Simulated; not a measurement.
# S8Cu4Ag2Ge2, r2SCAN: a self-consistent calculation at fixed positions

Program: an electronic-structure code (development build), plane waves with its own PAW datasets. The cell is a known structure type with other elements put in, then strained and with its atoms displaced. It was generated, and needn't be a real material.

## Input

Lengths are in Å, energies in eV and positions fractional. Keys for the starting density, mixing and convergence are left out.

```yaml
crystal:
  lattice:
    - [7.592282, 0.067299, -0.097411]
    - [0.057351, 6.522002, -0.197747]
    - [-0.07977, -0.190024, 5.93631]
  atoms:
    - { symbol: S, position: [0.216228, 0.352158, 0.377171] }
    - { symbol: S, position: [0.263993, 0.63383, 0.849127] }
    - { symbol: S, position: [0.789793, 0.308512, 0.343691] }
    - { symbol: S, position: [0.705002, 0.657561, 0.846475] }
    - { symbol: S, position: [0.989781, 0.191212, 0.8248] }
    - { symbol: S, position: [0.503865, 0.786563, 0.383377] }
    - { symbol: Cu, position: [0.260188, 0.30913, 0.036623] }
    - { symbol: Cu, position: [0.259318, 0.664594, 0.466679] }
    - { symbol: Cu, position: [0.757578, 0.333873, 0.008976] }
    - { symbol: Cu, position: [0.746372, 0.685739, 0.49485] }
    - { symbol: S, position: [0.015144, 0.847126, 0.385904] }
    - { symbol: S, position: [0.473905, 0.154708, 0.884172] }
    - { symbol: Ag, position: [0.983259, 0.830944, 0.003286] }
    - { symbol: Ag, position: [0.491084, 0.131014, 0.500073] }
    - { symbol: Ge, position: [0.997555, 0.161155, 0.492095] }
    - { symbol: Ge, position: [0.517455, 0.822568, 0.986515] }
kpoints:
  mp_grid: { grid: [3, 3, 3], shift: [0.0, 0.5, 0.5] }
magnetization:
  spin_polarized: false
scf:
  occupations: { method: fermi_dirac }
  lower_state_search: "off"
hamiltonian:
  pseudopotentials: { kind: paw }
  xc: r2scan
basis:
  ecutwfc: 500
```

## Result

- Free energy: -57586.8573 eV per cell, -3599.1786 eV per atom (its zero depends on the PAW datasets)
- Energy extrapolated to zero smearing: -57586.7176 eV per cell
- Valence electrons: 190
- k-points at the start of the run: 14
- Spin: not polarised

Electrons near each atom are the smooth valence density's integral over a sphere (radii in Å: S 1.32, Cu 1.40, Ag 1.40, Ge 1.40). The spheres may overlap, only waves up to 11 Å⁻¹ are summed, and the values aren't ionic charges.

| Atom | Electrons |
|---|---|
| S 1 | 5.73 |
| S 2 | 5.35 |
| S 3 | 5.80 |
| S 4 | 5.85 |
| S 5 | 5.72 |
| S 6 | 5.76 |
| Cu 7 | 19.00 |
| Cu 8 | 19.16 |
| Cu 9 | 18.91 |
| Cu 10 | 18.91 |
| S 11 | 5.68 |
| S 12 | 5.61 |
| Ag 13 | 18.15 |
| Ag 14 | 18.21 |
| Ge 15 | 14.08 |
| Ge 16 | 13.47 |

Long-wave Fourier components of the smooth valence density, as its integral over the cell times exp(-iG·r), in electrons:

| h k l | d, Å | Re | Im |
|---|---|---|---|
| 1 0 0 | 7.590 | -1.20 | 1.37 |
| 0 1 0 | 6.512 | -1.42 | 2.10 |
| 0 0 1 | 5.926 | -2.11 | -7.46 |
| 1 1 0 | 4.983 | -5.80 | 1.69 |
| 1 -1 0 | 4.902 | 4.35 | 1.58 |
| 1 0 -1 | 4.730 | 11.4 | 7.24 |
| 1 0 1 | 4.614 | 1.03 | 0.83 |
| 0 1 -1 | 4.525 | -1.61 | -18.7 |
| 0 1 1 | 4.254 | -5.88 | -12.0 |
| 1 1 -1 | 3.940 | -0.02 | 3.22 |
| 1 -1 1 | 3.835 | 8.01 | -6.90 |
| 2 0 0 | 3.795 | -12.4 | 7.07 |
| 1 -1 -1 | 3.723 | 5.22 | -7.43 |
| 1 1 1 | 3.699 | 6.72 | -0.38 |

This state isn't known to be the ground state.
